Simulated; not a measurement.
# Au2Zr4, r2SCAN: a self-consistent calculation at fixed positions

Program: an electronic-structure code (development build), plane waves with its own PAW datasets. The cell is a known structure type with other elements put in, then strained and with its atoms displaced. It was generated, and needn't be a real material.

## Input

Lengths are in Å, energies in eV and positions fractional. Keys for the starting density, mixing and convergence are left out.

```yaml
crystal:
  lattice:
    - [-3.304603, 3.303365, 2.888936]
    - [3.301712, -3.309403, 2.892527]
    - [3.28272, 3.28752, -2.895826]
  atoms:
    - { symbol: Au, position: [0.247988, 0.270542, 0.996652] }
    - { symbol: Au, position: [0.761559, 0.751961, 0.010428] }
    - { symbol: Zr, position: [0.645535, 0.149325, 0.816996] }
    - { symbol: Zr, position: [0.178783, 0.315038, 0.497235] }
    - { symbol: Zr, position: [0.352413, 0.849567, 0.154744] }
    - { symbol: Zr, position: [0.816731, 0.658622, 0.479377] }
kpoints:
  mp_grid: { grid: [4, 4, 4], shift: [0.5, 0.0, 0.5] }
magnetization:
  spin_polarized: false
scf:
  occupations: { method: fermi_dirac }
  lower_state_search: "off"
hamiltonian:
  pseudopotentials: { kind: paw }
  xc: r2scan
basis:
  ecutwfc: 500
```

## Result

- Free energy: -43108.8808 eV per cell, -7184.8135 eV per atom (its zero depends on the PAW datasets)
- Energy extrapolated to zero smearing: -43108.7546 eV per cell
- Valence electrons: 86
- k-points at the start of the run: 32
- Spin: not polarised

Electrons near each atom are the smooth valence density's integral over a sphere (radii in Å: Au 1.40, Zr 1.40). The spheres may overlap, only waves up to 11 Å⁻¹ are summed, and the values aren't ionic charges.

| Atom | Electrons |
|---|---|
| Au 1 | 18.24 |
| Au 2 | 18.24 |
| Zr 3 | 9.96 |
| Zr 4 | 10.00 |
| Zr 5 | 9.99 |
| Zr 6 | 9.98 |

Long-wave Fourier components of the smooth valence density, as its integral over the cell times exp(-iG·r), in electrons:

| h k l | d, Å | Re | Im |
|---|---|---|---|
| 1 -1 0 | 4.674 | 23.6 | 0.48 |
| 0 0 1 | 4.643 | 21.8 | -1.22 |
| 0 1 -1 | 4.351 | -2.97 | 0.82 |
| 1 0 -1 | 4.347 | -1.19 | -0.09 |
| 0 1 0 | 4.342 | 0.24 | -0.50 |
| 1 0 0 | 4.342 | -1.81 | -0.01 |
| 1 -1 1 | 3.295 | 10.4 | -0.14 |
| 1 -1 -1 | 3.292 | 11.4 | 3.22 |
| 1 1 -1 | 2.891 | -0.59 | 1.18 |
| 1 -2 1 | 2.633 | 9.77 | -0.72 |
| 1 -2 0 | 2.630 | -18.5 | 1.09 |
| 2 -1 -1 | 2.630 | -11.3 | 1.61 |
| 2 -1 0 | 2.630 | 18.7 | -0.40 |
| 0 1 -2 | 2.622 | -16.2 | 1.97 |

This state isn't known to be the ground state.
